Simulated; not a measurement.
# SrS6GePd, PBE: a self-consistent calculation at fixed positions

Program: an electronic-structure code (development build), plane waves with its own PAW datasets. The cell is a slab in vacuum. It was generated, and needn't be a real material.

## Input

Lengths are in Å, energies in eV and positions fractional. Keys for the starting density, mixing and convergence are left out.

```yaml
crystal:
  lattice:
    - [5.747223, 0.0, 0.0]
    - [2.959445, 5.183062, 0.0]
    - [0.0, 0.0, 21.14672787]
  atoms:
    - { symbol: Sr, position: [0.004605, 0.997143, 0.40195344] }
    - { symbol: S, position: [0.409037, 0.605087, 0.48798767] }
    - { symbol: S, position: [0.021892, 0.368063, 0.48753628] }
    - { symbol: S, position: [0.64657, 0.996655, 0.48956751] }
    - { symbol: S, position: [0.054141, 0.601274, 0.59804656] }
    - { symbol: S, position: [0.664817, 0.361325, 0.59681744] }
    - { symbol: S, position: [0.42528, 0.979175, 0.59539917] }
    - { symbol: Ge, position: [0.706862, 0.655604, 0.54000201] }
    - { symbol: Pd, position: [0.353263, 0.32509, 0.54232946] }
kpoints:
  mp_grid: { grid: [4, 4, 1], shift: [0.5, 0.5, 0.0] }
magnetization:
  spin_polarized: false
scf:
  occupations: { method: fermi_dirac }
  lower_state_search: "off"
hamiltonian:
  pseudopotentials: { kind: paw }
  xc: pbe
efield:
  axis: 3
  dipole_correction: true
basis:
  ecutwfc: 420
```

## Result

- Free energy: -20220.7508 eV per cell, -2246.7501 eV per atom (its zero depends on the PAW datasets)
- Energy extrapolated to zero smearing: -20220.6064 eV per cell
- Valence electrons: 78
- k-points at the start of the run: 8
- Spin: not polarised

Electrons near each atom are the smooth valence density's integral over a sphere (radii in Å: Sr 1.40, S 1.32, Ge 1.40, Pd 1.40). The spheres may overlap, only waves up to 11 Å⁻¹ are summed, and the values aren't ionic charges.

| Atom | Electrons |
|---|---|
| Sr 1 | 8.03 |
| S 2 | 5.60 |
| S 3 | 5.74 |
| S 4 | 5.69 |
| S 5 | 5.59 |
| S 6 | 5.38 |
| S 7 | 5.48 |
| Ge 8 | 14.32 |
| Pd 9 | 18.64 |

Long-wave Fourier components of the smooth valence density, as its integral over the cell times exp(-iG·r), in electrons:

| h k l | d, Å | Re | Im |
|---|---|---|---|
| 0 0 1 | 21.147 | -70.8 | 11.5 |
| 0 0 2 | 10.573 | 52.4 | -20.0 |
| 0 0 3 | 7.049 | -30.1 | 23.9 |
| 0 0 4 | 5.287 | 11.2 | -23.5 |
| 0 1 0 | 5.183 | -10.6 | -4.11 |
| 1 1 0 | 5.061 | -10.7 | 5.15 |
| 0 1 1 | 5.034 | 12.1 | -4.54 |
| 0 1 -1 | 5.034 | 9.76 | 12.3 |
| 1 0 0 | 4.991 | -9.28 | 0.11 |
| 1 1 1 | 4.923 | 9.49 | -13.2 |
| 1 1 -1 | 4.923 | 12.8 | 3.61 |
| 1 0 1 | 4.857 | 9.69 | -8.16 |
| 1 0 -1 | 4.857 | 9.71 | 7.84 |
| 0 1 2 | 4.654 | -13.7 | 10.9 |

This state isn't known to be the ground state.
